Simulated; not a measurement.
# Se4As3Nd4, PBE: a self-consistent calculation at fixed positions

Program: an electronic-structure code (development build), plane waves with its own PAW datasets. The cell is a crystal's, with a point defect. It was generated, and needn't be a real material.

## Input

Lengths are in Å, energies in eV and positions fractional. Keys for the starting density, mixing and convergence are left out.

```yaml
crystal:
  lattice:
    - [4.044024, -0.027056, 0.045831]
    - [-0.027059, 4.136397, -0.003211]
    - [0.200378, -0.014039, 17.987465]
  atoms:
    - { symbol: Se, position: [0.239257, 0.768623, 0.197902] }
    - { symbol: Se, position: [0.25874, 0.777944, 0.6899] }
    - { symbol: Se, position: [0.724352, 0.270876, 0.81468] }
    - { symbol: Se, position: [0.742375, 0.169092, 0.297925] }
    - { symbol: As, position: [0.288689, 0.124903, 0.495121] }
    - { symbol: As, position: [0.613599, 0.741459, 0.983969] }
    - { symbol: As, position: [0.836952, 0.861005, 0.516406] }
    - { symbol: Nd, position: [0.224312, 0.834003, 0.368652] }
    - { symbol: Nd, position: [0.268358, 0.70064, 0.843734] }
    - { symbol: Nd, position: [0.732353, 0.213858, 0.655232] }
    - { symbol: Nd, position: [0.792084, 0.297917, 0.134876] }
kpoints:
  mp_grid: { grid: [5, 4, 1], shift: [0.5, 0.5, 0.5] }
magnetization:
  spin_polarized: false
scf:
  occupations: { method: fermi_dirac }
  lower_state_search: "off"
hamiltonian:
  pseudopotentials: { kind: paw }
  xc: pbe
basis:
  ecutwfc: 420
```

## Result

- Free energy: -65774.1556 eV per cell, -5979.4687 eV per atom (its zero depends on the PAW datasets)
- Energy extrapolated to zero smearing: -65772.9463 eV per cell
- Valence electrons: 165
- k-points at the start of the run: 10
- Spin: not polarised

Electrons near each atom are the smooth valence density's integral over a sphere (radii in Å: Se 1.40, As 1.40, Nd 1.40). The spheres may overlap, only waves up to 11 Å⁻¹ are summed, and the values aren't ionic charges.

| Atom | Electrons |
|---|---|
| Se 1 | 15.04 |
| Se 2 | 15.22 |
| Se 3 | 15.21 |
| Se 4 | 15.11 |
| As 5 | 14.42 |
| As 6 | 13.73 |
| As 7 | 14.33 |
| Nd 8 | 11.63 |
| Nd 9 | 11.60 |
| Nd 10 | 11.58 |
| Nd 11 | 11.43 |

Long-wave Fourier components of the smooth valence density, as its integral over the cell times exp(-iG·r), in electrons:

| h k l | d, Å | Re | Im |
|---|---|---|---|
| 0 0 1 | 17.984 | -14.3 | 4.09 |
| 0 0 2 | 8.992 | -16.2 | 0.83 |
| 0 0 3 | 5.995 | -14.8 | 4.12 |
| 0 0 4 | 4.496 | 11.0 | 2.60 |
| 0 1 0 | 4.136 | 25.0 | 13.2 |
| 1 0 0 | 4.043 | -6.53 | 6.08 |
| 0 1 -1 | 4.032 | -25.1 | 16.0 |
| 0 1 1 | 4.030 | -28.5 | -0.59 |
| 1 0 1 | 3.964 | -13.5 | 5.22 |
| 1 0 -1 | 3.926 | -9.86 | 19.8 |
| 0 1 -2 | 3.760 | 7.11 | 9.54 |
| 0 1 2 | 3.756 | 9.57 | 12.2 |
| 1 0 2 | 3.719 | -2.88 | -0.05 |
| 1 0 -2 | 3.657 | -3.61 | 11.4 |

This state isn't known to be the ground state.
